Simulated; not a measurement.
# MnMg7F16, PBE: a self-consistent calculation at fixed positions

Program: an electronic-structure code (development build), plane waves with its own PAW datasets. The cell is a crystal's, with a point defect. It was generated, and needn't be a real material.

## Input

Lengths are in Å, energies in eV and positions fractional. Keys for the starting density, mixing and convergence are left out.

```yaml
crystal:
  lattice:
    - [4.59409839, 4.59409839, 0.0]
    - [-4.59409839, 4.59409839, 0.0]
    - [0.0, 0.0, 6.06420987]
  atoms:
    - { symbol: Mn, position: [0.0, 0.0, 0.0], spin: 3.0 }
    - { symbol: Mg, position: [0.0, 0.0, 0.5] }
    - { symbol: Mg, position: [0.5, 0.5, 0.0] }
    - { symbol: Mg, position: [0.5, 0.5, 0.5] }
    - { symbol: Mg, position: [0.5, 0.0, 0.25] }
    - { symbol: Mg, position: [0.5, 0.0, 0.75] }
    - { symbol: Mg, position: [0.0, 0.5, 0.25] }
    - { symbol: Mg, position: [0.0, 0.5, 0.75] }
    - { symbol: F, position: [0.304, 0.0, 0.0] }
    - { symbol: F, position: [0.304, 0.0, 0.5] }
    - { symbol: F, position: [0.804, 0.5, 0.0] }
    - { symbol: F, position: [0.804, 0.5, 0.5] }
    - { symbol: F, position: [0.696, 0.0, 0.0] }
    - { symbol: F, position: [0.696, 0.0, 0.5] }
    - { symbol: F, position: [0.196, 0.5, 0.0] }
    - { symbol: F, position: [0.196, 0.5, 0.5] }
    - { symbol: F, position: [0.5, 0.696, 0.25] }
    - { symbol: F, position: [0.5, 0.696, 0.75] }
    - { symbol: F, position: [0.0, 0.196, 0.25] }
    - { symbol: F, position: [0.0, 0.196, 0.75] }
    - { symbol: F, position: [0.5, 0.304, 0.25] }
    - { symbol: F, position: [0.5, 0.304, 0.75] }
    - { symbol: F, position: [0.0, 0.804, 0.25] }
    - { symbol: F, position: [0.0, 0.804, 0.75] }
kpoints:
  mp_grid: { grid: [3, 3, 3], shift: [0.5, 0.5, 0.0] }
magnetization:
  spin_polarized: true
scf:
  occupations: { method: gaussian, width: 0.0445 }
hamiltonian:
  pseudopotentials: { kind: paw }
  xc: pbe
basis:
  ecutwfc: 420
total_charge: 2
```

## Result

- Free energy: -30344.8863 eV per cell, -1264.3703 eV per atom (its zero depends on the PAW datasets)
- Energy extrapolated to zero smearing: -30344.8830 eV per cell
- Valence electrons: 195
- k-points at the start of the run: 8
- Spin: collinear
- Total spin moment of the cell: about 3.0 μB

Electrons near each atom are the smooth valence density's integral over a sphere (radii in Å: Mn 1.40, Mg 1.40, F 0.96). The spheres may overlap, only waves up to 11 Å⁻¹ are summed, and the values aren't ionic charges. The spin moments are the program's own, from other spheres that don't overlap.

| Atom | Electrons | Spin moment, μB |
|---|---|---|
| Mn 1 | 14.55 | 2.83 |
| Mg 2 | 9.92 | 0.00 |
| Mg 3 | 9.95 | 0.00 |
| Mg 4 | 9.93 | 0.00 |
| Mg 5 | 9.92 | 0.00 |
| Mg 6 | 9.92 | 0.00 |
| Mg 7 | 9.92 | 0.00 |
| Mg 8 | 9.92 | 0.00 |
| F 9 | 6.71 | 0.01 |
| F 10 | 6.77 | -0.01 |
| F 11 | 6.77 | -0.01 |
| F 12 | 6.75 | -0.03 |
| F 13 | 6.71 | 0.01 |
| F 14 | 6.77 | -0.01 |
| F 15 | 6.77 | -0.01 |
| F 16 | 6.75 | -0.03 |
| F 17 | 6.76 | -0.03 |
| F 18 | 6.76 | -0.03 |
| F 19 | 6.70 | 0.00 |
| F 20 | 6.70 | 0.00 |
| F 21 | 6.76 | -0.03 |
| F 22 | 6.76 | -0.03 |
| F 23 | 6.70 | 0.00 |
| F 24 | 6.70 | 0.00 |

Long-wave Fourier components of the smooth valence density, as its integral over the cell times exp(-iG·r), in electrons:

| h k l | d, Å | Re | Im |
|---|---|---|---|
| 0 1 0 | 6.497 | 4.02 | 0.00 |
| 1 0 0 | 6.497 | 3.97 | 0.00 |
| 0 0 1 | 6.064 | 4.13 | 0.00 |
| 1 1 0 | 4.594 | 3.87 | 0.00 |
| 1 -1 0 | 4.594 | 3.87 | 0.00 |
| 0 1 1 | 4.433 | 3.55 | 0.00 |
| 0 1 -1 | 4.433 | 3.55 | 0.00 |
| 1 0 1 | 4.433 | 3.98 | 0.00 |
| 1 0 -1 | 4.433 | 3.98 | 0.00 |
| 1 1 1 | 3.662 | 3.54 | 0.00 |
| 1 1 -1 | 3.662 | 3.54 | 0.00 |
| 1 -1 1 | 3.662 | 3.54 | 0.00 |
| 1 -1 -1 | 3.662 | 3.54 | 0.00 |
| 0 2 0 | 3.248 | 71.8 | 0.00 |

This state isn't known to be the ground state.
